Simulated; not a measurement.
# TlCe3, PBE with spin-orbit coupling: a self-consistent calculation at fixed positions

Program: an electronic-structure code (development build), plane waves with its own PAW datasets. The cell is a crystal's, with a point defect. It was generated, and needn't be a real material.

## Input

Lengths are in Å, energies in eV and positions fractional. Keys for the starting density, mixing and convergence are left out.

```yaml
crystal:
  lattice:
    - [5.144191, 0.028195, -0.052388]
    - [0.028195, 4.955079, 0.018278]
    - [-0.052388, 0.018278, 5.120522]
  atoms:
    - { symbol: Tl, position: [0.031755, 0.500113, 0.487741] }
    - { symbol: Ce, position: [0.49433, 0.010076, 0.480376], spin: 1, spin_axis: [-0.01023, 0.00357, 0.99994] }
    - { symbol: Ce, position: [0.503585, 0.561604, 0.011203], spin: 1, spin_axis: [-0.01023, 0.00357, 0.99994] }
    - { symbol: Ce, position: [0.001811, 0.039209, 0.996488], spin: 1, spin_axis: [-0.01023, 0.00357, 0.99994] }
kpoints:
  mp_grid: { grid: [4, 4, 4], shift: [0.5, 0.5, 0.5] }
magnetization:
  noncollinear: true
  spin_orbit: true
scf:
  occupations: { method: fermi_dirac }
hamiltonian:
  pseudopotentials: { kind: paw_fr }
  xc: pbe
basis:
  ecutwfc: 420
```

## Result

- Free energy: -31224.9504 eV per cell, -7806.2376 eV per atom (its zero depends on the PAW datasets)
- Energy extrapolated to zero smearing: -31224.6787 eV per cell
- Valence electrons: 49
- k-points at the start of the run: 64
- Spin: spinor wavefunctions
- Total spin moment of the cell: about (2.8, -1.3, 1.8) μB

Electrons near each atom are the smooth valence density's integral over a sphere (radii in Å: Tl 1.40, Ce 1.40). The spheres may overlap, only waves up to 11 Å⁻¹ are summed, and the values aren't ionic charges. The spin moments are the program's own, under a smooth weight round each atom that overlaps its neighbours', so an atom can show some of a neighbour's spin and they needn't add up to the total.

| Atom | Electrons | Spin moment (x, y, z), μB |
|---|---|---|
| Tl 1 | 11.37 | -0.01, 0.00, 0.00 |
| Ce 2 | 9.38 | 0.65, -0.30, 0.43 |
| Ce 3 | 9.39 | 0.66, -0.32, 0.43 |
| Ce 4 | 9.36 | 0.65, -0.30, 0.42 |

Long-wave Fourier components of the smooth valence density, as the integral over the cell of the density times exp(-iG·r), in electrons:

| h k l | d, Å | Re | Im |
|---|---|---|---|
| 1 0 0 | 5.143 | 1.75 | -2.27 |
| 0 0 1 | 5.120 | -1.88 | -2.25 |
| 0 1 0 | 4.955 | -1.63 | 0.60 |
| 1 0 -1 | 3.666 | -2.08 | 1.25 |
| 1 0 1 | 3.592 | -2.40 | 2.57 |
| 1 1 0 | 3.589 | -2.90 | -2.07 |
| 0 1 1 | 3.574 | 2.84 | 1.55 |
| 1 -1 0 | 3.548 | -2.76 | 4.47 |
| 0 1 -1 | 3.547 | 2.54 | 0.73 |
| 1 1 -1 | 2.951 | 19.3 | -5.19 |
| 1 -1 -1 | 2.943 | 19.1 | 0.83 |
| 1 1 1 | 2.926 | 19.0 | -3.43 |
| 1 -1 1 | 2.890 | 18.9 | 2.45 |
| 2 0 0 | 2.572 | 15.4 | -2.19 |

This state isn't known to be the ground state. An open f shell has many self-consistent states, and a run often ends in a higher one.
